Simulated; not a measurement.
# Co3B2Ce, PBE0: a self-consistent calculation at fixed positions

Program: an electronic-structure code (development build), plane waves with its own PAW datasets. The cell is strained, with displaced atoms. It was generated, and needn't be a real material.

## Input

Lengths are in Å, energies in eV and positions fractional. Keys for the starting density, mixing and convergence are left out.

```yaml
crystal:
  lattice:
    - [5.08098009, -0.0277482, -0.07846992]
    - [-2.56452067, 4.41016245, -0.13073376]
    - [-0.04710366, -0.1178122, 3.05970065]
  atoms:
    - { symbol: Co, position: [0.48224745, 0.99865743, 0.47516639] }
    - { symbol: Co, position: [0.45955133, 0.4831439, 0.49790847] }
    - { symbol: Co, position: [0.00773904, 0.49299868, 0.49602959] }
    - { symbol: B, position: [0.3241788, 0.65803296, 0.99925262] }
    - { symbol: B, position: [0.66565507, 0.32340308, 0.99636707] }
    - { symbol: Ce, position: [0.97683547, 0.98509214, 0.99299257] }
kpoints:
  mp_grid: { grid: [3, 3, 4], shift: [0, 0, 0] }
magnetization:
  spin_polarized: false
scf:
  occupations: { method: fermi_dirac }
hamiltonian:
  pseudopotentials: { kind: paw }
  xc: pbe0
basis:
  ecutwfc: 420
```

## Result

The hybrid ran on the mesh above. Its free energy and density were then corrected to a 4×4×6 mesh, by adding the change that a PBE run showed between the two meshes.

- Free energy: -22262.7316 eV per cell, -3710.4553 eV per atom (its zero depends on the PAW datasets)
- Valence electrons: 69
- k-points at the start of the run: 19
- Spin: not polarised

Electrons near each atom are the smooth valence density's integral over a sphere (radii in Å: Co 1.39, B 1.15, Ce 1.40). The spheres may overlap, only waves up to 11 Å⁻¹ are summed, and the values aren't ionic charges.

| Atom | Electrons |
|---|---|
| Co 1 | 17.40 |
| Co 2 | 17.36 |
| Co 3 | 17.44 |
| B 4 | 3.04 |
| B 5 | 2.85 |
| Ce 6 | 9.38 |

Long-wave Fourier components of the smooth valence density, as its integral over the cell times exp(-iG·r), in electrons:

| h k l | d, Å | Re | Im |
|---|---|---|---|
| 1 -1 0 | 4.420 | -9.55 | 2.49 |
| 0 1 0 | 4.386 | -9.32 | -1.52 |
| 1 0 0 | 4.371 | -8.85 | -5.06 |
| 0 0 1 | 3.052 | -30.8 | -2.24 |
| 0 1 -1 | 2.601 | 14.0 | 3.17 |
| 1 0 -1 | 2.583 | 13.5 | 3.42 |
| 1 -2 0 | 2.548 | -6.63 | -3.46 |
| 2 -1 0 | 2.539 | -5.85 | 0.14 |
| 1 -1 1 | 2.525 | 13.2 | 0.64 |
| 1 1 0 | 2.520 | -7.33 | 3.58 |
| 1 -1 -1 | 2.498 | 13.3 | -3.42 |
| 1 0 1 | 2.429 | 12.2 | 6.64 |
| 0 1 1 | 2.419 | 13.0 | 0.58 |
| 2 -2 0 | 2.210 | 31.7 | 3.49 |

This state isn't known to be the ground state.
